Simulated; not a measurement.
# SbRbF6, PBE: a self-consistent calculation at fixed positions

Program: an electronic-structure code (development build), plane waves with its own PAW datasets. The cell is a known structure type with other elements put in, then strained and with its atoms displaced. It was generated, and needn't be a real material.

## Input

Lengths are in Å, energies in eV and positions fractional. Keys for the starting density, mixing and convergence are left out.

```yaml
crystal:
  lattice:
    - [3.80748, 2.132933, 2.502702]
    - [-3.91253, 2.252874, 2.5552]
    - [0.051346, -4.726185, 2.817104]
  atoms:
    - { symbol: Sb, position: [0.006209, 0.994887, 0.992558] }
    - { symbol: Rb, position: [0.500467, 0.495713, 0.508427] }
    - { symbol: F, position: [0.73903, 0.806847, 0.11133] }
    - { symbol: F, position: [0.101617, 0.712697, 0.784835] }
    - { symbol: F, position: [0.796257, 0.110583, 0.712541] }
    - { symbol: F, position: [0.288354, 0.211667, 0.902686] }
    - { symbol: F, position: [0.909614, 0.307055, 0.200751] }
    - { symbol: F, position: [0.208679, 0.901318, 0.294866] }
kpoints:
  mp_grid: { grid: [4, 4, 4], shift: [0.0, 0.0, 0.5] }
magnetization:
  spin_polarized: false
scf:
  occupations: { method: gaussian, width: 0.0611 }
  lower_state_search: "off"
hamiltonian:
  pseudopotentials: { kind: paw }
  xc: pbe
basis:
  ecutwfc: 420
```

## Result

- Free energy: -14604.9118 eV per cell, -1825.6140 eV per atom (its zero depends on the PAW datasets)
- Energy extrapolated to zero smearing: -14604.9118 eV per cell
- Valence electrons: 66
- k-points at the start of the run: 32
- Spin: not polarised

Electrons near each atom are the smooth valence density's integral over a sphere (radii in Å: Sb 1.40, Rb 1.40, F 0.96). The spheres may overlap, only waves up to 11 Å⁻¹ are summed, and the values aren't ionic charges.

| Atom | Electrons |
|---|---|
| Sb 1 | 14.34 |
| Rb 2 | 7.43 |
| F 3 | 6.80 |
| F 4 | 6.74 |
| F 5 | 6.69 |
| F 6 | 6.76 |
| F 7 | 6.69 |
| F 8 | 6.69 |

Long-wave Fourier components of the smooth valence density, as the integral over the cell of the density times exp(-iG·r), in electrons:

| h k l | d, Å | Re | Im |
|---|---|---|---|
| 0 0 1 | 5.416 | 15.6 | 0.63 |
| 0 1 0 | 5.081 | 15.4 | -0.24 |
| 1 0 0 | 4.942 | 17.3 | -0.69 |
| 0 1 -1 | 4.006 | 12.2 | -0.65 |
| 1 0 -1 | 3.897 | 13.3 | 0.21 |
| 1 -1 0 | 3.858 | 12.3 | -1.52 |
| 0 1 1 | 3.464 | 16.7 | -0.45 |
| 1 0 1 | 3.446 | 17.2 | -0.40 |
| 1 1 0 | 3.294 | 15.4 | 0.83 |
| 1 -1 1 | 3.163 | 10.9 | -0.28 |
| 1 -1 -1 | 3.122 | 11.5 | -0.42 |
| 1 1 -1 | 3.063 | 9.91 | -1.52 |
| 0 0 2 | 2.708 | -3.62 | -0.26 |
| 1 1 1 | 2.618 | -18.8 | 2.76 |

This state isn't known to be the ground state.
